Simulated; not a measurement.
# H8Ba4, r2SCAN: a self-consistent calculation at fixed positions

Program: an electronic-structure code (development build), plane waves with its own PAW datasets. The cell is disordered. It was generated, and needn't be a real material.

## Input

Lengths are in Å, energies in eV and positions fractional. Keys for the starting density, mixing and convergence are left out.

```yaml
crystal:
  lattice:
    - [5.930851, -0.720349, 1.996169]
    - [-0.006722, 5.6731, 0.443385]
    - [-1.571313, 0.210099, 6.198856]
  atoms:
    - { symbol: H, position: [0.001725, 0.540214, 0.20486] }
    - { symbol: H, position: [0.334942, 0.533693, 0.50289] }
    - { symbol: H, position: [0.173687, 0.027108, 0.251494] }
    - { symbol: H, position: [0.311941, 0.822786, 0.300986] }
    - { symbol: Ba, position: [0.393302, 0.46036, 0.10599] }
    - { symbol: Ba, position: [0.790352, 0.660201, 0.634192] }
    - { symbol: Ba, position: [0.347047, 0.071525, 0.627149] }
    - { symbol: Ba, position: [0.872802, 0.122836, 0.008615] }
    - { symbol: H, position: [0.671225, 0.998715, 0.377335] }
    - { symbol: H, position: [0.279424, 0.495789, 0.723047] }
    - { symbol: H, position: [0.517982, 0.801505, 0.374008] }
    - { symbol: H, position: [0.466188, 0.018862, 0.23751] }
kpoints:
  mp_grid: { grid: [3, 3, 3], shift: [0.0, 0.0, 0.0] }
magnetization:
  spin_polarized: false
scf:
  occupations: { method: tetrahedron }
  lower_state_search: "off"
hamiltonian:
  pseudopotentials: { kind: paw }
  xc: r2scan
basis:
  ecutwfc: 500
```

## Result

- Free energy: -23981.5351 eV per cell, -1998.4613 eV per atom (its zero depends on the PAW datasets)
- Valence electrons: 48
- k-points at the start of the run: 14
- Spin: not polarised

Electrons near each atom are the smooth valence density's integral over a sphere (radii in Å: H 0.66, Ba 1.40). The spheres may overlap, only waves up to 11 Å⁻¹ are summed, and the values aren't ionic charges.

| Atom | Electrons |
|---|---|
| H 1 | 0.58 |
| H 2 | 0.57 |
| H 3 | 0.59 |
| H 4 | 0.55 |
| Ba 5 | 7.42 |
| Ba 6 | 7.37 |
| Ba 7 | 7.41 |
| Ba 8 | 7.39 |
| H 9 | 0.60 |
| H 10 | 0.60 |
| H 11 | 0.58 |
| H 12 | 0.59 |

Long-wave Fourier components of the smooth valence density, as its integral over the cell times exp(-iG·r), in electrons:

| h k l | d, Å | Re | Im |
|---|---|---|---|
| 0 0 1 | 6.339 | 0.68 | 1.62 |
| 1 0 0 | 6.252 | -4.99 | -1.02 |
| 0 1 0 | 5.629 | 1.46 | -2.11 |
| 1 0 1 | 4.647 | 0.39 | 3.17 |
| 0 1 1 | 4.474 | -3.75 | -5.80 |
| 1 -1 0 | 4.406 | 6.00 | 0.45 |
| 1 0 -1 | 4.278 | 6.29 | -0.36 |
| 1 1 0 | 3.991 | -2.07 | 0.65 |
| 0 1 -1 | 3.986 | -0.41 | -8.02 |
| 1 -1 -1 | 3.674 | -4.62 | 8.11 |
| 1 1 1 | 3.604 | 14.5 | -1.49 |
| 1 -1 1 | 3.564 | 7.58 | 10.6 |
| 1 1 -1 | 3.189 | 7.50 | 9.40 |
| 0 0 2 | 3.169 | 1.36 | -10.4 |

This state isn't known to be the ground state.
